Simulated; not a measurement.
# O8Ag2N4Fe2, a composed functional: a self-consistent calculation at fixed positions

Program: an electronic-structure code (development build), plane waves with its own PAW datasets. The cell is a known structure type with other elements put in, at an estimated volume. It was generated, and needn't be a real material.

## Input

Lengths are in Å, energies in eV and positions fractional. Keys for the starting density, mixing and convergence are left out.

```yaml
crystal:
  lattice:
    - [-3.843255, 5.277603, 0.0]
    - [3.843255, 0.0, 5.20462]
    - [3.843255, 5.277603, 0.0]
  atoms:
    - { symbol: O, position: [0.9113, 0.0852, 0.4075] }
    - { symbol: O, position: [0.1739, 0.0852, 0.5073] }
    - { symbol: O, position: [0.5073, 0.9148, 0.1739] }
    - { symbol: O, position: [0.4075, 0.9148, 0.9113] }
    - { symbol: Ag, position: [0.25, 0.5, 0.25] }
    - { symbol: "N", position: [0.5187, 0.0374, 0.9813] }
    - { symbol: "N", position: [0.9813, 0.9626, 0.5187] }
    - { symbol: Fe, position: [0.75, 0.5, 0.75] }
    - { symbol: O, position: [0.7952, 0.471, 0.3964] }
    - { symbol: O, position: [0.6758, 0.471, 0.1326] }
    - { symbol: O, position: [0.1326, 0.529, 0.6758] }
    - { symbol: O, position: [0.3964, 0.529, 0.7952] }
    - { symbol: Fe, position: [0.5, 0.0, 0.5] }
    - { symbol: Ag, position: [0.0, 0.0, 0.0] }
    - { symbol: "N", position: [0.7941, 0.5882, 0.2059] }
    - { symbol: "N", position: [0.2059, 0.4118, 0.7941] }
kpoints:
  mp_grid: { grid: [4, 4, 4], shift: [0.5, 0.5, 0.5] }
magnetization:
  spin_polarized: false
scf:
  occupations: { method: fermi_dirac }
  lower_state_search: "off"
hamiltonian:
  pseudopotentials: { kind: paw }
  xc: { exchange: { pbe: 0.7, rpbe: 0.3 }, correlation: lda }
basis:
  ecutwfc: 420
```

## Result

- Free energy: -30459.2462 eV per cell, -1903.7029 eV per atom (its zero depends on the PAW datasets)
- Energy extrapolated to zero smearing: -30459.0150 eV per cell
- Valence electrons: 138
- k-points at the start of the run: 15
- Spin: not polarised

Electrons near each atom are the smooth valence density's integral over a sphere (radii in Å: O 0.95, Ag 1.40, N 1.02, Fe 1.40). The spheres may overlap, only waves up to 11 Å⁻¹ are summed, and the values aren't ionic charges.

| Atom | Electrons |
|---|---|
| O 1 | 6.13 |
| O 2 | 6.13 |
| O 3 | 6.13 |
| O 4 | 6.13 |
| Ag 5 | 17.92 |
| N 6 | 6.53 |
| N 7 | 6.53 |
| Fe 8 | 15.01 |
| O 9 | 6.07 |
| O 10 | 6.07 |
| O 11 | 6.07 |
| O 12 | 6.07 |
| Fe 13 | 14.89 |
| Ag 14 | 18.08 |
| N 15 | 6.40 |
| N 16 | 6.40 |

Long-wave Fourier components of the smooth valence density, as its integral over the cell times exp(-iG·r), in electrons:

| h k l | d, Å | Re | Im |
|---|---|---|---|
| 0 0 1 | 5.335 | 0.23 | -3.22 |
| 0 1 1 | 5.335 | 0.23 | 3.22 |
| 1 0 0 | 5.335 | 0.23 | -3.22 |
| 1 -1 0 | 5.335 | 0.23 | 3.22 |
| 1 0 1 | 5.278 | -1.31 | 0.00 |
| 0 1 0 | 5.205 | -1.68 | 0.00 |
| 1 -1 -1 | 3.843 | 0.50 | 0.00 |
| 1 1 1 | 3.706 | 27.3 | 0.00 |
| 1 -1 1 | 3.706 | 27.3 | 0.00 |
| 0 1 2 | 3.107 | 74.5 | 0.00 |
| 2 -1 0 | 3.107 | 74.5 | 0.00 |
| 1 0 -1 | 3.092 | 8.35 | 0.00 |
| 1 -2 -1 | 3.092 | 8.35 | 0.00 |
| 1 0 2 | 3.058 | 7.88 | 3.73 |

This state isn't known to be the ground state.
